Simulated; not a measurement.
# LaV5, BLYP: a self-consistent calculation at fixed positions

Program: an electronic-structure code (development build), plane waves with its own PAW datasets. The cell is a known structure type with other elements put in, at an estimated volume. It was generated, and needn't be a real material.

## Input

Lengths are in Å, energies in eV and positions fractional. Keys for the starting density, mixing and convergence are left out.

```yaml
crystal:
  lattice:
    - [2.59932273, 4.50215648, 0.0]
    - [-2.59932273, 4.50215648, 0.0]
    - [0.0, 0.0, 4.13537288]
  atoms:
    - { symbol: La, position: [0.0, 0.0, 0.0] }
    - { symbol: V, position: [0.3333, 0.3334, 0.0] }
    - { symbol: V, position: [0.6666, 0.6667, 0.0] }
    - { symbol: V, position: [0.5, 0.5, 0.5] }
    - { symbol: V, position: [0.5, 0.0, 0.5] }
    - { symbol: V, position: [0.0, 0.5, 0.5] }
kpoints:
  mp_grid: { grid: [4, 4, 4], shift: [0.0, 0.0, 0.0] }
magnetization:
  spin_polarized: false
scf:
  occupations: { method: fermi_dirac }
hamiltonian:
  pseudopotentials: { kind: paw }
  xc: blyp
basis:
  ecutwfc: 420
```

## Result

- Free energy: -20861.3007 eV per cell, -3476.8835 eV per atom (its zero depends on the PAW datasets)
- Energy extrapolated to zero smearing: -20861.1388 eV per cell
- Valence electrons: 76
- k-points at the start of the run: 21
- Spin: not polarised

Electrons near each atom are the smooth valence density's integral over a sphere (radii in Å: La 1.40, V 1.40). The spheres may overlap, only waves up to 11 Å⁻¹ are summed, and the values aren't ionic charges.

| Atom | Electrons |
|---|---|
| La 1 | 8.48 |
| V 2 | 12.57 |
| V 3 | 12.57 |
| V 4 | 12.56 |
| V 5 | 12.56 |
| V 6 | 12.56 |

Long-wave Fourier components of the smooth valence density, as its integral over the cell times exp(-iG·r), in electrons:

| h k l | d, Å | Re | Im |
|---|---|---|---|
| 0 1 0 | 4.502 | -14.2 | 0.00 |
| 1 0 0 | 4.502 | -14.2 | 0.00 |
| 1 1 0 | 4.502 | -14.2 | 0.00 |
| 0 0 1 | 4.135 | -3.83 | 0.00 |
| 0 1 1 | 3.046 | 4.18 | 0.00 |
| 0 1 -1 | 3.046 | 4.18 | 0.00 |
| 1 0 1 | 3.046 | 4.18 | 0.00 |
| 1 0 -1 | 3.046 | 4.18 | 0.00 |
| 1 1 1 | 3.046 | 4.19 | 0.00 |
| 1 1 -1 | 3.046 | 4.19 | 0.00 |
| 1 -1 0 | 2.599 | 10.6 | 0.01 |
| 1 2 0 | 2.599 | 10.6 | 0.00 |
| 2 1 0 | 2.599 | 10.6 | 0.00 |
| 0 2 0 | 2.251 | 15.1 | 0.00 |

This state isn't known to be the ground state.
